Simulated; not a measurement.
# In2Li2, a composed functional: a self-consistent calculation at fixed positions

Program: an electronic-structure code (development build), plane waves with its own PAW datasets. The cell matches entry 1539527 of the Crystallography Open Database, at 0.998 times its volume per atom.

## Input

Lengths are in Å, energies in eV and positions fractional. Keys for the starting density, mixing and convergence are left out.

```yaml
crystal:
  lattice:
    - [0.0, 3.390707, 3.390707]
    - [3.390707, 0.0, 3.390707]
    - [3.390707, 3.390707, 0.0]
  atoms:
    - { symbol: In, position: [0.0, 0.0, 0.0] }
    - { symbol: In, position: [0.25, 0.25, 0.25] }
    - { symbol: Li, position: [0.5, 0.5, 0.5] }
    - { symbol: Li, position: [0.75, 0.75, 0.75] }
kpoints:
  mp_grid: { grid: [5, 5, 5], shift: [0.0, 0.0, 0.0] }
magnetization:
  spin_polarized: false
scf:
  occupations: { method: fermi_dirac }
  lower_state_search: "off"
hamiltonian:
  pseudopotentials: { kind: paw }
  xc: { exchange: slater, correlation: vwn5 }
basis:
  ecutwfc: 420
```

## Result

- Free energy: -11319.9966 eV per cell, -2829.9991 eV per atom (its zero depends on the PAW datasets)
- Energy extrapolated to zero smearing: -11319.9750 eV per cell
- Valence electrons: 32
- k-points at the start of the run: 10
- Spin: not polarised

Electrons near each atom are the smooth valence density's integral over a sphere (radii in Å: In 1.40, Li 1.40). The spheres may overlap, only waves up to 11 Å⁻¹ are summed, and the values aren't ionic charges.

| Atom | Electrons |
|---|---|
| In 1 | 11.56 |
| In 2 | 11.56 |
| Li 3 | 2.59 |
| Li 4 | 2.59 |

Long-wave Fourier components of the smooth valence density, as its integral over the cell times exp(-iG·r), in electrons:

| h k l | d, Å | Re | Im |
|---|---|---|---|
| 0 1 0 | 3.915 | 7.15 | -7.15 |
| 1 0 0 | 3.915 | 7.15 | -7.15 |
| 1 1 1 | 3.915 | 7.15 | 7.15 |
| 0 0 1 | 3.915 | 7.15 | -7.15 |
| 0 1 -1 | 2.398 | 15.1 | 0.00 |
| 1 0 -1 | 2.398 | 15.1 | 0.00 |
| 1 1 2 | 2.398 | 15.1 | 0.00 |
| 1 2 1 | 2.398 | 15.1 | 0.00 |
| 1 -1 0 | 2.398 | 15.1 | 0.00 |
| 2 1 1 | 2.398 | 15.1 | 0.00 |
| 0 1 2 | 2.045 | 3.32 | 3.32 |
| 0 2 1 | 2.045 | 3.32 | 3.32 |
| 1 0 2 | 2.045 | 3.32 | 3.32 |
| 1 1 -1 | 2.045 | 3.32 | -3.32 |

This state isn't known to be the ground state.
